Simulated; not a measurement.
# Pt12In12Gd12, PBE: a self-consistent calculation at fixed positions

Program: an electronic-structure code (development build), plane waves with its own PAW datasets. The cell is a slab in vacuum. It was generated, and needn't be a real material.

## Input

Lengths are in Å, energies in eV and positions fractional. Keys for the starting density, mixing and convergence are left out.

```yaml
crystal:
  lattice:
    - [3.958347, 0.0, 0.0]
    - [-0.092449, -7.604827, 0.0]
    - [0.0, 0.0, 41.87108198]
  atoms:
    - { symbol: Pt, position: [0.493612, 0.487032, 0.31663432] }
    - { symbol: Pt, position: [0.440178, 0.030892, 0.47712219] }
    - { symbol: Pt, position: [0.430325, 0.566742, 0.63991561] }
    - { symbol: Pt, position: [0.386054, 0.116331, 0.79669111] }
    - { symbol: In, position: [0.03239, 0.827883, 0.20300407] }
    - { symbol: In, position: [0.946737, 0.373007, 0.35987379] }
    - { symbol: In, position: [0.917577, 0.903744, 0.51960144] }
    - { symbol: In, position: [0.847851, 0.466623, 0.67758607] }
    - { symbol: In, position: [0.999234, 0.344463, 0.28011942] }
    - { symbol: In, position: [0.949383, 0.900695, 0.43990804] }
    - { symbol: In, position: [0.948108, 0.438292, 0.59693017] }
    - { symbol: In, position: [0.906953, 0.979306, 0.75605557] }
    - { symbol: In, position: [0.981797, 0.716271, 0.31938419] }
    - { symbol: In, position: [0.941224, 0.258428, 0.48251754] }
    - { symbol: In, position: [0.916579, 0.816872, 0.640032] }
    - { symbol: In, position: [0.88493, 0.366118, 0.79699593] }
    - { symbol: Gd, position: [0.49407, 0.669782, 0.25436842] }
    - { symbol: Gd, position: [0.478833, 0.214157, 0.41444986] }
    - { symbol: Gd, position: [0.421993, 0.789236, 0.5721583] }
    - { symbol: Gd, position: [0.369928, 0.309893, 0.72793343] }
    - { symbol: Gd, position: [0.471478, 0.151724, 0.22914579] }
    - { symbol: Gd, position: [0.465775, 0.703111, 0.3845773] }
    - { symbol: Gd, position: [0.403129, 0.257656, 0.54625212] }
    - { symbol: Gd, position: [0.358089, 0.797702, 0.70528423] }
    - { symbol: Gd, position: [0.48002, 0.07283, 0.32028203] }
    - { symbol: Gd, position: [0.394991, 0.602738, 0.4812105] }
    - { symbol: Gd, position: [0.414777, 0.165204, 0.63804326] }
    - { symbol: Gd, position: [0.367149, 0.71343, 0.79634842] }
    - { symbol: Pt, position: [0.012937, 0.440471, 0.21400814] }
    - { symbol: Pt, position: [0.916097, 0.99719, 0.37135542] }
    - { symbol: Pt, position: [0.950204, 0.545828, 0.5315283] }
    - { symbol: Pt, position: [0.9114, 0.101581, 0.69356151] }
    - { symbol: Pt, position: [0.985092, 0.975983, 0.26813991] }
    - { symbol: Pt, position: [0.947964, 0.502147, 0.4274519] }
    - { symbol: Pt, position: [0.916299, 0.06077, 0.58425234] }
    - { symbol: Pt, position: [0.873636, 0.610688, 0.74599829] }
kpoints:
  mp_grid: { grid: [5, 3, 1], shift: [0.0, 0.5, 0.0] }
magnetization:
  spin_polarized: false
scf:
  occupations: { method: fermi_dirac }
  lower_state_search: "off"
hamiltonian:
  pseudopotentials: { kind: paw }
  xc: pbe
efield:
  axis: 3
  dipole_correction: true
basis:
  ecutwfc: 420
```

## Result

- Free energy: -329380.9891 eV per cell, -9149.4719 eV per atom (its zero depends on the PAW datasets)
- Energy extrapolated to zero smearing: -329375.8504 eV per cell
- Valence electrons: 588
- k-points at the start of the run: 8
- Spin: not polarised

Electrons near each atom are the smooth valence density's integral over a sphere (radii in Å: Pt 1.40, In 1.40, Gd 1.40). The spheres may overlap, only waves up to 11 Å⁻¹ are summed, and the values aren't ionic charges.

| Atom | Electrons |
|---|---|
| Pt 1 | 17.17 |
| Pt 2 | 17.14 |
| Pt 3 | 17.15 |
| Pt 4 | 16.91 |
| In 5 | 11.42 |
| In 6 | 11.58 |
| In 7 | 11.61 |
| In 8 | 11.75 |
| In 9 | 11.63 |
| In 10 | 11.58 |
| In 11 | 11.56 |
| In 12 | 11.60 |
| In 13 | 11.65 |
| In 14 | 11.66 |
| In 15 | 11.57 |
| In 16 | 11.50 |
| Gd 17 | 15.88 |
| Gd 18 | 15.89 |
| Gd 19 | 15.89 |
| Gd 20 | 15.90 |
| Gd 21 | 15.89 |
| Gd 22 | 15.85 |
| Gd 23 | 15.91 |
| Gd 24 | 15.89 |
| Gd 25 | 15.89 |
| Gd 26 | 15.89 |
| Gd 27 | 15.86 |
| Gd 28 | 15.85 |
| Pt 29 | 16.85 |
| Pt 30 | 16.99 |
| Pt 31 | 17.03 |
| Pt 32 | 17.03 |
| Pt 33 | 17.03 |
| Pt 34 | 16.96 |
| Pt 35 | 17.03 |
| Pt 36 | 17.01 |

Long-wave Fourier components of the smooth valence density, as its integral over the cell times exp(-iG·r), in electrons:

| h k l | d, Å | Re | Im |
|---|---|---|---|
| 0 0 1 | 41.871 | -268 | 9.86 |
| 0 0 2 | 20.936 | -113 | 7.35 |
| 0 0 3 | 13.957 | 29.0 | -1.21 |
| 0 0 4 | 10.468 | 79.5 | -13.3 |
| 0 0 5 | 8.374 | 24.2 | -5.43 |
| 0 1 0 | 7.605 | -0.33 | -5.65 |
| 0 1 1 | 7.482 | 0.02 | 4.69 |
| 0 1 -1 | 7.482 | -1.80 | 1.93 |
| 0 1 2 | 7.148 | 4.51 | 1.72 |
| 0 1 -2 | 7.148 | 0.69 | -3.33 |
| 0 0 6 | 6.979 | -27.7 | 6.65 |
| 0 1 3 | 6.678 | -1.51 | 0.42 |
| 0 1 -3 | 6.678 | -3.83 | 1.41 |
| 0 1 4 | 6.153 | 1.73 | -3.48 |

This state isn't known to be the ground state.
